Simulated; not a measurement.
# Hg2In4S8, a composed functional: a self-consistent calculation at fixed positions

Program: an electronic-structure code (development build), plane waves with its own PAW datasets. The cell is strained, with displaced atoms. It was generated, and needn't be a real material.

## Input

Lengths are in Å, energies in eV and positions fractional. Keys for the starting density, mixing and convergence are left out.

```yaml
crystal:
  lattice:
    - [0.01539, 5.436324, 5.396317]
    - [5.423617, 0.005448, 5.406259]
    - [5.413474, 5.436123, 0.015591]
  atoms:
    - { symbol: Hg, position: [0.031011, 0.935346, 0.039296] }
    - { symbol: Hg, position: [0.291773, 0.270986, 0.25933] }
    - { symbol: In, position: [0.602688, 0.61154, 0.661886] }
    - { symbol: In, position: [0.11274, 0.615841, 0.681197] }
    - { symbol: In, position: [0.607398, 0.697058, 0.088731] }
    - { symbol: In, position: [0.634633, 0.085886, 0.648599] }
    - { symbol: S, position: [0.359015, 0.413422, 0.391424] }
    - { symbol: S, position: [0.392207, 0.895198, 0.831324] }
    - { symbol: S, position: [0.376473, 0.428387, 0.83531] }
    - { symbol: S, position: [0.872996, 0.410017, 0.818558] }
    - { symbol: S, position: [0.803684, 0.414726, 0.380043] }
    - { symbol: S, position: [0.87923, 0.883324, 0.845411] }
    - { symbol: S, position: [0.352377, 0.850917, 0.393445] }
    - { symbol: S, position: [0.903636, 0.872094, 0.378552] }
kpoints:
  mp_grid: { grid: [3, 3, 3], shift: [0.0, 0.0, 0.5] }
magnetization:
  spin_polarized: false
scf:
  occupations: { method: fermi_dirac, width: 0.134 }
  lower_state_search: "off"
hamiltonian:
  pseudopotentials: { kind: paw }
  xc: { exchange: { rpbe: 0.74, slater: 0.26 }, correlation: pbe }
basis:
  ecutwfc: 420
```

## Result

- Free energy: -56796.1114 eV per cell, -4056.8651 eV per atom (its zero depends on the PAW datasets)
- Energy extrapolated to zero smearing: -56796.0896 eV per cell
- Valence electrons: 140
- k-points at the start of the run: 14
- Spin: not polarised

Electrons near each atom are the smooth valence density's integral over a sphere (radii in Å: Hg 1.40, In 1.40, S 1.32). The spheres may overlap, only waves up to 11 Å⁻¹ are summed, and the values aren't ionic charges.

| Atom | Electrons |
|---|---|
| Hg 1 | 18.85 |
| Hg 2 | 18.69 |
| In 3 | 11.72 |
| In 4 | 11.68 |
| In 5 | 11.41 |
| In 6 | 11.50 |
| S 7 | 5.51 |
| S 8 | 5.56 |
| S 9 | 5.58 |
| S 10 | 5.36 |
| S 11 | 5.22 |
| S 12 | 5.52 |
| S 13 | 5.30 |
| S 14 | 5.55 |

Long-wave Fourier components of the smooth valence density, as the integral over the cell of the density times exp(-iG·r), in electrons:

| h k l | d, Å | Re | Im |
|---|---|---|---|
| 1 1 1 | 6.264 | 5.52 | -0.03 |
| 0 1 0 | 6.255 | -0.39 | 12.7 |
| 1 0 0 | 6.240 | -4.41 | -5.61 |
| 0 0 1 | 6.240 | 2.97 | 4.54 |
| 1 0 1 | 5.434 | -4.28 | -2.28 |
| 0 1 1 | 5.411 | -1.31 | 5.54 |
| 1 1 0 | 5.393 | -0.04 | 10.7 |
| 1 1 2 | 3.836 | 25.5 | -12.1 |
| 1 -1 0 | 3.832 | 26.1 | -3.86 |
| 2 1 1 | 3.830 | 25.8 | -14.8 |
| 1 2 1 | 3.829 | 24.9 | -14.5 |
| 0 1 -1 | 3.826 | 28.5 | 15.8 |
| 1 0 -1 | 3.811 | 29.5 | 0.04 |
| 2 1 2 | 3.276 | 10.4 | -26.2 |

This state isn't known to be the ground state.
